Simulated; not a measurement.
# Cs2Cl6ReHg, LDA: a self-consistent calculation at fixed positions

Program: an electronic-structure code (development build), plane waves with its own PAW datasets. The cell is a crystal's, with a point defect. It was generated, and needn't be a real material.

## Input

Lengths are in Å, energies in eV and positions fractional. Keys for the starting density, mixing and convergence are left out.

```yaml
crystal:
  lattice:
    - [-0.018361, 5.306313, 5.264327]
    - [5.217372, -0.008762, 5.254728]
    - [5.232613, 5.311955, -0.024003]
  atoms:
    - { symbol: Cs, position: [0.248479, 0.244937, 0.24517] }
    - { symbol: Cs, position: [0.747543, 0.750353, 0.748829] }
    - { symbol: Cl, position: [0.772451, 0.228401, 0.231285] }
    - { symbol: Cl, position: [0.229759, 0.778303, 0.233273] }
    - { symbol: Cl, position: [0.231949, 0.77788, 0.769176] }
    - { symbol: Cl, position: [0.765948, 0.232735, 0.772922] }
    - { symbol: Cl, position: [0.225686, 0.235147, 0.767951] }
    - { symbol: Cl, position: [0.771195, 0.768672, 0.228209] }
    - { symbol: Re, position: [0.004671, 0.996769, 0.000973] }
    - { symbol: Hg, position: [0.55301, 0.557663, 0.457272] }
kpoints:
  mp_grid: { grid: [3, 3, 3], shift: [0.5, 0.0, 0.5] }
magnetization:
  spin_polarized: false
scf:
  occupations: { method: fermi_dirac }
  lower_state_search: "off"
hamiltonian:
  pseudopotentials: { kind: paw }
  xc: lda
basis:
  ecutwfc: 420
```

## Result

- Free energy: -41413.5481 eV per cell, -4141.3548 eV per atom (its zero depends on the PAW datasets)
- Energy extrapolated to zero smearing: -41413.3375 eV per cell
- Valence electrons: 95
- k-points at the start of the run: 14
- Spin: not polarised

Electrons near each atom are the smooth valence density's integral over a sphere (radii in Å: Cs 1.40, Cl 1.28, Re 1.40, Hg 1.40). The spheres may overlap, only waves up to 11 Å⁻¹ are summed, and the values aren't ionic charges.

| Atom | Electrons |
|---|---|
| Cs 1 | 6.66 |
| Cs 2 | 6.66 |
| Cl 3 | 6.20 |
| Cl 4 | 6.19 |
| Cl 5 | 6.23 |
| Cl 6 | 6.18 |
| Cl 7 | 6.18 |
| Cl 8 | 6.37 |
| Re 9 | 13.53 |
| Hg 10 | 18.66 |

Long-wave Fourier components of the smooth valence density, as its integral over the cell times exp(-iG·r), in electrons:

| h k l | d, Å | Re | Im |
|---|---|---|---|
| 0 0 1 | 6.106 | 0.19 | -4.69 |
| 1 0 0 | 6.097 | 0.50 | 5.35 |
| 0 1 0 | 6.082 | 1.18 | 6.28 |
| 1 1 1 | 6.069 | 0.59 | 6.90 |
| 1 0 1 | 5.314 | 28.4 | -1.76 |
| 1 1 0 | 5.271 | 24.6 | -11.8 |
| 0 1 1 | 5.234 | 28.4 | -2.19 |
| 0 1 -1 | 3.747 | 21.8 | -8.17 |
| 2 1 1 | 3.737 | 20.4 | -10.3 |
| 1 -1 0 | 3.730 | 24.6 | -0.36 |
| 1 1 2 | 3.728 | 24.2 | -0.90 |
| 1 0 -1 | 3.726 | 22.0 | -8.07 |
| 1 2 1 | 3.702 | 20.1 | -9.88 |
| 1 0 2 | 3.201 | -5.43 | -2.95 |

This state isn't known to be the ground state.
